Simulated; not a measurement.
# I2W2O4F4, LDA with spin-orbit coupling: a self-consistent calculation at fixed positions

Program: an electronic-structure code (development build), plane waves with its own PAW datasets. The cell is a known structure type with other elements put in, then strained and with its atoms displaced. It was generated, and needn't be a real material.

## Input

Lengths are in Å, energies in eV and positions fractional. Keys for the starting density, mixing and convergence are left out.

```yaml
crystal:
  lattice:
    - [3.24476, 3.476829, 0.016344]
    - [3.33529, -3.563067, 0.043315]
    - [-0.06329, 0.027256, -7.093266]
  atoms:
    - { symbol: I, position: [0.551057, 0.453366, 0.749183] }
    - { symbol: I, position: [0.475462, 0.538365, 0.242713] }
    - { symbol: W, position: [0.000551, 0.998358, 0.007246] }
    - { symbol: W, position: [0.994502, 0.997375, 0.493815] }
    - { symbol: O, position: [0.684093, 0.313391, 0.941315] }
    - { symbol: O, position: [0.319279, 0.696039, 0.440209] }
    - { symbol: O, position: [0.311591, 0.681973, 0.061202] }
    - { symbol: O, position: [0.688871, 0.305438, 0.567775] }
    - { symbol: F, position: [0.254443, 0.180107, 0.751778] }
    - { symbol: F, position: [0.753164, 0.82588, 0.249677] }
    - { symbol: F, position: [0.171413, 0.254353, 0.252263] }
    - { symbol: F, position: [0.825278, 0.753938, 0.749811] }
kpoints:
  mp_grid: { grid: [4, 4, 3], shift: [0.0, 0.5, 0.0] }
magnetization:
  noncollinear: true
  spin_orbit: true
scf:
  occupations: { method: gaussian, width: 0.1648 }
hamiltonian:
  pseudopotentials: { kind: paw_fr }
  xc: lda
basis:
  ecutwfc: 420
```

## Result

- Free energy: -40394.6430 eV per cell, -3366.2202 eV per atom (its zero depends on the PAW datasets)
- Energy extrapolated to zero smearing: -40394.5629 eV per cell
- Valence electrons: 114
- k-points at the start of the run: 24
- Spin: spinor wavefunctions, with every site's spin moment under 0.01 μB

Electrons near each atom are the smooth valence density's integral over a sphere (radii in Å: I 1.40, W 1.40, O 0.95, F 0.96). The spheres may overlap, only waves up to 11 Å⁻¹ are summed, and the values aren't ionic charges.

| Atom | Electrons |
|---|---|
| I 1 | 17.30 |
| I 2 | 16.73 |
| W 3 | 12.24 |
| W 4 | 12.25 |
| O 5 | 5.90 |
| O 6 | 5.78 |
| O 7 | 5.88 |
| O 8 | 5.97 |
| F 9 | 6.80 |
| F 10 | 6.84 |
| F 11 | 6.78 |
| F 12 | 6.79 |

Long-wave Fourier components of the smooth valence density, as its integral over the cell times exp(-iG·r), in electrons:

| h k l | d, Å | Re | Im |
|---|---|---|---|
| 0 0 1 | 7.092 | 0.69 | -0.88 |
| 0 1 0 | 4.869 | -6.67 | -0.50 |
| 1 0 0 | 4.745 | -7.04 | 2.52 |
| 0 1 -1 | 4.049 | -13.3 | 0.45 |
| 0 1 1 | 3.980 | 11.1 | -0.62 |
| 1 0 -1 | 3.958 | 10.7 | 0.30 |
| 1 0 1 | 3.929 | -11.6 | -1.21 |
| 0 0 2 | 3.546 | -14.0 | -1.44 |
| 1 -1 0 | 3.519 | 43.3 | -1.59 |
| 1 1 0 | 3.289 | 36.0 | -0.19 |
| 1 -1 1 | 3.162 | 25.3 | -2.05 |
| 1 -1 -1 | 3.143 | -23.8 | 1.41 |
| 1 1 -1 | 3.004 | 1.54 | 0.69 |
| 1 1 1 | 2.963 | -0.51 | -0.41 |

A later search on this cell and these settings reached a state 6.5 meV per atom lower, so the state above isn't the ground state.
